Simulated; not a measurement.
# PdH, r2SCAN with spin-orbit coupling: a self-consistent calculation at fixed positions

Program: an electronic-structure code (development build), plane waves with its own PAW datasets. The cell is a known structure type with other elements put in, then strained and with its atoms displaced. It was generated, and needn't be a real material.

## Input

Lengths are in Å, energies in eV and positions fractional. Keys for the starting density, mixing and convergence are left out.

```yaml
crystal:
  lattice:
    - [0.003014, 1.963981, 1.962689]
    - [1.975214, -0.00376, 1.969464]
    - [1.969072, 1.964613, 0.002382]
  atoms:
    - { symbol: Pd, position: [0.061169, 0.974054, 0.032427], spin: 1, spin_axis: [0.70791, 0.7063, 0.00086] }
    - { symbol: H, position: [0.503507, 0.542052, 0.463371] }
kpoints:
  mp_grid: { grid: [8, 8, 8], shift: [0.5, 0.5, 0.0] }
magnetization:
  noncollinear: true
  spin_orbit: true
scf:
  occupations: { method: gaussian, width: 0.0334 }
hamiltonian:
  pseudopotentials: { kind: paw_fr }
  xc: r2scan
basis:
  ecutwfc: 500
```

## Result

- Free energy: -6994.3239 eV per cell, -3497.1620 eV per atom (its zero depends on the PAW datasets)
- Energy extrapolated to zero smearing: -6994.3238 eV per cell
- Valence electrons: 19
- k-points at the start of the run: 512
- Spin: spinor wavefunctions, with every site's spin moment under 0.01 μB

Electrons near each atom are the smooth valence density's integral over a sphere (radii in Å: Pd 1.40, H 0.66). The spheres may overlap, only waves up to 11 Å⁻¹ are summed, and the values aren't ionic charges.

| Atom | Electrons |
|---|---|
| Pd 1 | 17.75 |
| H 2 | 0.69 |

Long-wave Fourier components of the smooth valence density, as the integral over the cell of the density times exp(-iG·r), in electrons:

| h k l | d, Å | Re | Im |
|---|---|---|---|
| 0 1 0 | 2.278 | 8.31 | 1.59 |
| 1 1 1 | 2.272 | 7.59 | -3.64 |
| 0 0 1 | 2.268 | 8.19 | -1.92 |
| 1 0 0 | 2.268 | 7.71 | -3.32 |
| 0 1 1 | 1.971 | 7.64 | -0.31 |
| 1 0 1 | 1.966 | 6.40 | -3.94 |
| 1 1 0 | 1.965 | 7.42 | -1.70 |
| 1 2 1 | 1.395 | 3.52 | -0.96 |
| 1 -1 0 | 1.393 | 3.13 | -1.74 |
| 0 1 -1 | 1.391 | 3.38 | 1.13 |
| 1 1 2 | 1.391 | 2.97 | -1.98 |
| 2 1 1 | 1.388 | 2.55 | -2.48 |
| 1 0 -1 | 1.388 | 3.54 | -0.66 |
| 0 2 1 | 1.190 | 1.82 | 0.28 |

This state isn't known to be the ground state.
